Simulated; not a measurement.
# Be2Fe2O6, PBE: a self-consistent calculation at fixed positions

Program: an electronic-structure code (development build), plane waves with its own PAW datasets. The cell is a known structure type with other elements put in, then strained and with its atoms displaced. It was generated, and needn't be a real material.

## Input

Lengths are in Å, energies in eV and positions fractional. Keys for the starting density, mixing and convergence are left out.

```yaml
crystal:
  lattice:
    - [2.264448, 4.146351, 0.022545]
    - [-2.517661, 4.292544, 0.058169]
    - [-2.465913, 1.522293, 4.576994]
  atoms:
    - { symbol: Be, position: [0.349204, 0.282276, 0.069143] }
    - { symbol: Be, position: [0.66068, 0.702954, 0.938366] }
    - { symbol: Fe, position: [0.144038, 0.725418, 0.427318] }
    - { symbol: Fe, position: [0.860436, 0.281765, 0.577666] }
    - { symbol: O, position: [0.547906, 0.18143, 0.752243] }
    - { symbol: O, position: [0.282838, 0.78257, 0.767947] }
    - { symbol: O, position: [0.933572, 0.502503, 0.755621] }
    - { symbol: O, position: [0.455553, 0.806177, 0.247819] }
    - { symbol: O, position: [0.730629, 0.208248, 0.22855] }
    - { symbol: O, position: [0.071309, 0.476218, 0.239561] }
kpoints:
  mp_grid: { grid: [5, 5, 4], shift: [0.5, 0.5, 0.0] }
magnetization:
  spin_polarized: false
scf:
  occupations: { method: fermi_dirac }
  lower_state_search: "off"
hamiltonian:
  pseudopotentials: { kind: paw }
  xc: pbe
basis:
  ecutwfc: 420
```

## Result

- Free energy: -12549.1075 eV per cell, -1254.9107 eV per atom (its zero depends on the PAW datasets)
- Energy extrapolated to zero smearing: -12548.9096 eV per cell
- Valence electrons: 72
- k-points at the start of the run: 51
- Spin: not polarised

Electrons near each atom are the smooth valence density's integral over a sphere (radii in Å: Be 1.31, Fe 1.40, O 0.95). The spheres may overlap, only waves up to 11 Å⁻¹ are summed, and the values aren't ionic charges.

| Atom | Electrons |
|---|---|
| Be 1 | 2.68 |
| Be 2 | 2.66 |
| Fe 3 | 16.14 |
| Fe 4 | 16.16 |
| O 5 | 5.62 |
| O 6 | 5.59 |
| O 7 | 5.62 |
| O 8 | 5.64 |
| O 9 | 5.60 |
| O 10 | 5.61 |

Long-wave Fourier components of the smooth valence density, as its integral over the cell times exp(-iG·r), in electrons:

| h k l | d, Å | Re | Im |
|---|---|---|---|
| 0 0 1 | 4.545 | -20.0 | 0.34 |
| 0 1 1 | 4.097 | 13.1 | -0.73 |
| 1 1 0 | 4.005 | 14.4 | -1.28 |
| 1 0 0 | 3.880 | 12.9 | -0.18 |
| 1 1 1 | 3.614 | -8.21 | 0.24 |
| 0 1 0 | 3.582 | -8.33 | -0.35 |
| 1 0 -1 | 3.487 | -7.62 | 0.36 |
| 0 1 2 | 2.692 | -18.2 | 1.53 |
| 1 1 -1 | 2.627 | -17.1 | 0.54 |
| 1 0 1 | 2.604 | -17.0 | 0.39 |
| 1 2 1 | 2.487 | 9.68 | -2.10 |
| 1 -1 -1 | 2.388 | 8.69 | 1.24 |
| 2 1 0 | 2.360 | 9.22 | -0.98 |
| 1 1 2 | 2.309 | -2.54 | 0.85 |

This state isn't known to be the ground state.
